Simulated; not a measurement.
# Al6Ir2, PBE: a self-consistent calculation at fixed positions

Program: an electronic-structure code (development build), plane waves with its own PAW datasets. The cell is a known structure type with other elements put in, then strained and with its atoms displaced. It was generated, and needn't be a real material.

## Input

Lengths are in Å, energies in eV and positions fractional. Keys for the starting density, mixing and convergence are left out.

```yaml
crystal:
  lattice:
    - [4.582826, 0.002287, 0.066992]
    - [-2.289432, 3.946583, -0.103099]
    - [0.121186, -0.145388, 7.914331]
  atoms:
    - { symbol: Al, position: [0.35934, 0.654815, 0.598038] }
    - { symbol: Al, position: [0.608773, 0.351237, 0.086895] }
    - { symbol: Al, position: [0.330373, 0.669937, 0.923872] }
    - { symbol: Al, position: [0.61889, 0.278787, 0.386761] }
    - { symbol: Al, position: [0.018525, 0.949268, 0.265012] }
    - { symbol: Al, position: [0.003263, 0.940659, 0.74982] }
    - { symbol: Ir, position: [0.341932, 0.739715, 0.268794] }
    - { symbol: Ir, position: [0.654912, 0.361191, 0.812419] }
kpoints:
  mp_grid: { grid: [5, 5, 3], shift: [0.0, 0.5, 0.5] }
magnetization:
  spin_polarized: false
scf:
  occupations: { method: fermi_dirac }
  lower_state_search: "off"
hamiltonian:
  pseudopotentials: { kind: paw }
  xc: pbe
basis:
  ecutwfc: 420
```

## Result

- Free energy: -27096.5591 eV per cell, -3387.0699 eV per atom (its zero depends on the PAW datasets)
- Energy extrapolated to zero smearing: -27096.5189 eV per cell
- Valence electrons: 52
- k-points at the start of the run: 38
- Spin: not polarised

Electrons near each atom are the smooth valence density's integral over a sphere (radii in Å: Al 1.40, Ir 1.40). The spheres may overlap, only waves up to 11 Å⁻¹ are summed, and the values aren't ionic charges.

| Atom | Electrons |
|---|---|
| Al 1 | 1.98 |
| Al 2 | 2.62 |
| Al 3 | 2.13 |
| Al 4 | 2.34 |
| Al 5 | 2.62 |
| Al 6 | 2.20 |
| Ir 7 | 16.25 |
| Ir 8 | 16.18 |

Long-wave Fourier components of the smooth valence density, as its integral over the cell times exp(-iG·r), in electrons:

| h k l | d, Å | Re | Im |
|---|---|---|---|
| 0 0 1 | 7.908 | 4.37 | -1.39 |
| 1 0 0 | 3.965 | -14.6 | -0.67 |
| 1 -1 0 | 3.959 | -12.9 | -5.63 |
| 0 0 2 | 3.954 | -21.5 | 12.0 |
| 0 1 0 | 3.946 | -8.74 | 3.61 |
| 1 -1 1 | 3.604 | 15.3 | 1.07 |
| 0 1 -1 | 3.583 | -21.2 | 1.67 |
| 1 0 1 | 3.556 | -19.0 | 5.36 |
| 1 0 -1 | 3.534 | 15.2 | 4.21 |
| 0 1 1 | 3.481 | 14.5 | -10.9 |
| 1 -1 -1 | 3.479 | -15.2 | -11.5 |
| 1 -1 2 | 2.861 | 13.7 | -2.37 |
| 0 1 -2 | 2.845 | 0.82 | -0.12 |
| 1 0 2 | 2.811 | 3.96 | -2.68 |

This state isn't known to be the ground state.
